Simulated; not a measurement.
# Cl6Pd4, a composed functional: a self-consistent calculation at fixed positions

Program: an electronic-structure code (development build), plane waves with its own PAW datasets. The cell is a known structure type with other elements put in, at an estimated volume. It was generated, and needn't be a real material.

## Input

Lengths are in Å, energies in eV and positions fractional. Keys for the starting density, mixing and convergence are left out.

```yaml
crystal:
  lattice:
    - [0.0, 3.556232, 0.0]
    - [6.953141, -1.778116, 0.0]
    - [-2.643362, 1.778116, -8.229852]
  atoms:
    - { symbol: Cl, position: [0.65905, 0.80645, 0.48835] }
    - { symbol: Cl, position: [0.34095, 0.19355, 0.51165] }
    - { symbol: Cl, position: [0.76925, 0.65605, 0.11755] }
    - { symbol: Cl, position: [0.23075, 0.34395, 0.88245] }
    - { symbol: Pd, position: [0.40983, 0.76774, 0.94808] }
    - { symbol: Pd, position: [0.59017, 0.23226, 0.05192] }
    - { symbol: Cl, position: [0.95035, 0.63169, 0.73099] }
    - { symbol: Cl, position: [0.04965, 0.36831, 0.26901] }
    - { symbol: Pd, position: [0.1369, 0.98072, 0.70692] }
    - { symbol: Pd, position: [0.8631, 0.01928, 0.29308] }
kpoints:
  mp_grid: { grid: [3, 2, 1], shift: [0, 0, 0] }
magnetization:
  spin_polarized: false
scf:
  occupations: { method: fermi_dirac }
hamiltonian:
  pseudopotentials: { kind: paw }
  xc:
    exchange: pbe
    correlation: pbe
    exx: { coeff: 0.352, omega: 0.224 }
total_charge: -1
basis:
  ecutwfc: 420
```

## Result

The hybrid ran on the mesh above. Its free energy and density were then corrected to a 5×3×3 mesh, by adding the change that a PBE run showed between the two meshes.

- Free energy: -34378.7286 eV per cell, -3437.8729 eV per atom (its zero depends on the PAW datasets)
- Valence electrons: 115
- k-points at the start of the run: 4
- Spin: not polarised

Electrons near each atom are the smooth valence density's integral over a sphere (radii in Å: Cl 1.28, Pd 1.40). The spheres may overlap, only waves up to 11 Å⁻¹ are summed, and the values aren't ionic charges.

| Atom | Electrons |
|---|---|
| Cl 1 | 6.23 |
| Cl 2 | 6.23 |
| Cl 3 | 6.27 |
| Cl 4 | 6.27 |
| Pd 5 | 17.08 |
| Pd 6 | 17.08 |
| Cl 7 | 6.23 |
| Cl 8 | 6.23 |
| Pd 9 | 17.12 |
| Pd 10 | 17.12 |

Long-wave Fourier components of the smooth valence density, as its integral over the cell times exp(-iG·r), in electrons:

| h k l | d, Å | Re | Im |
|---|---|---|---|
| 0 0 1 | 8.230 | 18.0 | 0.00 |
| 0 1 0 | 6.620 | 25.2 | 0.00 |
| 0 1 -1 | 6.160 | 1.93 | 0.00 |
| 0 1 1 | 4.526 | -25.4 | 0.00 |
| 0 0 2 | 4.115 | -0.54 | 0.00 |
| 0 1 -2 | 4.102 | -5.45 | 0.00 |
| 0 2 -1 | 3.459 | -21.9 | 0.00 |
| 1 0 0 | 3.417 | -0.66 | 0.00 |
| 1 -1 1 | 3.417 | -0.65 | 0.00 |
| 0 2 0 | 3.310 | -9.61 | 0.00 |
| 1 0 1 | 3.310 | 5.58 | 0.00 |
| 1 -1 0 | 3.310 | 5.58 | 0.00 |
| 0 1 2 | 3.096 | -18.0 | 0.00 |
| 0 2 -2 | 3.080 | -34.1 | 0.00 |

This state isn't known to be the ground state.
